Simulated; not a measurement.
# Tb2Te2, r2SCAN: a self-consistent calculation at fixed positions

Program: an electronic-structure code (development build), plane waves with its own PAW datasets. The cell is a slab in vacuum. It was generated, and needn't be a real material.

## Input

Lengths are in Å, energies in eV and positions fractional. Keys for the starting density, mixing and convergence are left out.

```yaml
crystal:
  lattice:
    - [4.14172, 0.0, 0.0]
    - [2.176928, -3.718988, 0.0]
    - [0.0, 0.0, 22.3527302]
  atoms:
    - { symbol: Tb, position: [0.225543, 0.23957, 0.46309803] }
    - { symbol: Tb, position: [0.546964, 0.562104, 0.61973325] }
    - { symbol: Te, position: [0.607991, 0.569348, 0.38026675] }
    - { symbol: Te, position: [0.88774, 0.883903, 0.53793088] }
kpoints:
  mp_grid: { grid: [5, 5, 1], shift: [0.0, 0.0, 0.0] }
magnetization:
  spin_polarized: false
scf:
  occupations: { method: fermi_dirac, width: 0.0438 }
hamiltonian:
  pseudopotentials: { kind: paw }
  xc: r2scan
efield:
  axis: 3
  dipole_correction: true
  amplitude: 0.287
basis:
  ecutwfc: 500
```

## Result

- Free energy: -33896.2263 eV per cell, -8474.0566 eV per atom (its zero depends on the PAW datasets)
- Energy extrapolated to zero smearing: -33896.1880 eV per cell
- Valence electrons: 70
- k-points at the start of the run: 13
- Spin: not polarised

Electrons near each atom are the smooth valence density's integral over a sphere (radii in Å: Tb 1.40, Te 1.40). The spheres may overlap, only waves up to 11 Å⁻¹ are summed, and the values aren't ionic charges.

| Atom | Electrons |
|---|---|
| Tb 1 | 16.86 |
| Tb 2 | 16.76 |
| Te 3 | 14.15 |
| Te 4 | 14.41 |

Long-wave Fourier components of the smooth valence density, as its integral over the cell times exp(-iG·r), in electrons:

| h k l | d, Å | Re | Im |
|---|---|---|---|
| 0 0 1 | 22.353 | -58.9 | 1.33 |
| 0 0 2 | 11.176 | 32.0 | -1.61 |
| 0 0 3 | 7.451 | -4.06 | 0.55 |
| 0 0 4 | 5.588 | -11.9 | 1.37 |
| 0 0 5 | 4.471 | 11.7 | -3.34 |
| 0 0 6 | 3.725 | -1.14 | 4.48 |
| 0 1 0 | 3.719 | -13.2 | 3.82 |
| 0 1 1 | 3.669 | 2.43 | -1.09 |
| 0 1 -1 | 3.669 | 12.4 | -1.62 |
| 1 1 0 | 3.662 | 3.59 | -10.2 |
| 1 1 1 | 3.614 | -4.13 | 12.4 |
| 1 1 -1 | 3.614 | 4.38 | -1.37 |
| 1 0 0 | 3.574 | -10.6 | 4.67 |
| 1 0 1 | 3.530 | 2.75 | -3.21 |

This state isn't known to be the ground state.
